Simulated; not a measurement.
# PtK2Cl6, PBEsol: a self-consistent calculation at fixed positions

Program: an electronic-structure code (development build), plane waves with its own PAW datasets. The cell matches entry 1010636 of the Crystallography Open Database, at 1.002 times its volume per atom.

## Input

Lengths are in Å, energies in eV and positions fractional. Keys for the starting density, mixing and convergence are left out.

```yaml
crystal:
  lattice:
    - [0.0, 4.82288848, 4.82288848]
    - [4.82288848, 0.0, 4.82288848]
    - [4.82288848, 4.82288848, 0.0]
  atoms:
    - { symbol: Pt, position: [0.0, 0.0, 0.0] }
    - { symbol: K, position: [0.25, 0.25, 0.25] }
    - { symbol: K, position: [0.75, 0.75, 0.75] }
    - { symbol: Cl, position: [0.7437, 0.2563, 0.2563] }
    - { symbol: Cl, position: [0.2563, 0.7437, 0.2563] }
    - { symbol: Cl, position: [0.2563, 0.7437, 0.7437] }
    - { symbol: Cl, position: [0.7437, 0.2563, 0.7437] }
    - { symbol: Cl, position: [0.2563, 0.2563, 0.7437] }
    - { symbol: Cl, position: [0.7437, 0.7437, 0.2563] }
kpoints:
  mp_grid: { grid: [3, 3, 3], shift: [0.0, 0.0, 0.0] }
magnetization:
  spin_polarized: false
scf:
  occupations: { method: tetrahedron }
  lower_state_search: "off"
hamiltonian:
  pseudopotentials: { kind: paw }
  xc: pbesol
basis:
  ecutwfc: 420
```

## Result

- Free energy: -21790.8327 eV per cell, -2421.2036 eV per atom (its zero depends on the PAW datasets)
- Valence electrons: 78
- k-points at the start of the run: 4
- Spin: not polarised

Electrons near each atom are the smooth valence density's integral over a sphere (radii in Å: Pt 1.40, K 1.40, Cl 1.28). The spheres may overlap, only waves up to 11 Å⁻¹ are summed, and the values aren't ionic charges.

| Atom | Electrons |
|---|---|
| Pt 1 | 16.73 |
| K 2 | 7.80 |
| K 3 | 7.80 |
| Cl 4 | 6.13 |
| Cl 5 | 6.13 |
| Cl 6 | 6.13 |
| Cl 7 | 6.13 |
| Cl 8 | 6.13 |
| Cl 9 | 6.13 |

Long-wave Fourier components of the smooth valence density, as its integral over the cell times exp(-iG·r), in electrons:

| h k l | d, Å | Re | Im |
|---|---|---|---|
| 0 0 1 | 5.569 | 13.9 | 0.00 |
| 0 1 0 | 5.569 | 13.9 | 0.00 |
| 1 0 0 | 5.569 | 13.9 | 0.00 |
| 1 1 1 | 5.569 | 13.9 | 0.00 |
| 0 1 1 | 4.823 | 11.4 | 0.00 |
| 1 0 1 | 4.823 | 11.4 | 0.00 |
| 1 1 0 | 4.823 | 11.4 | 0.00 |
| 0 1 -1 | 3.410 | 14.7 | 0.00 |
| 1 0 -1 | 3.410 | 14.7 | 0.00 |
| 1 1 2 | 3.410 | 14.7 | 0.00 |
| 1 -1 0 | 3.410 | 14.7 | 0.00 |
| 1 2 1 | 3.410 | 14.7 | 0.00 |
| 2 1 1 | 3.410 | 14.7 | 0.00 |
| 0 1 2 | 2.908 | 10.7 | 0.00 |

This state isn't known to be the ground state.
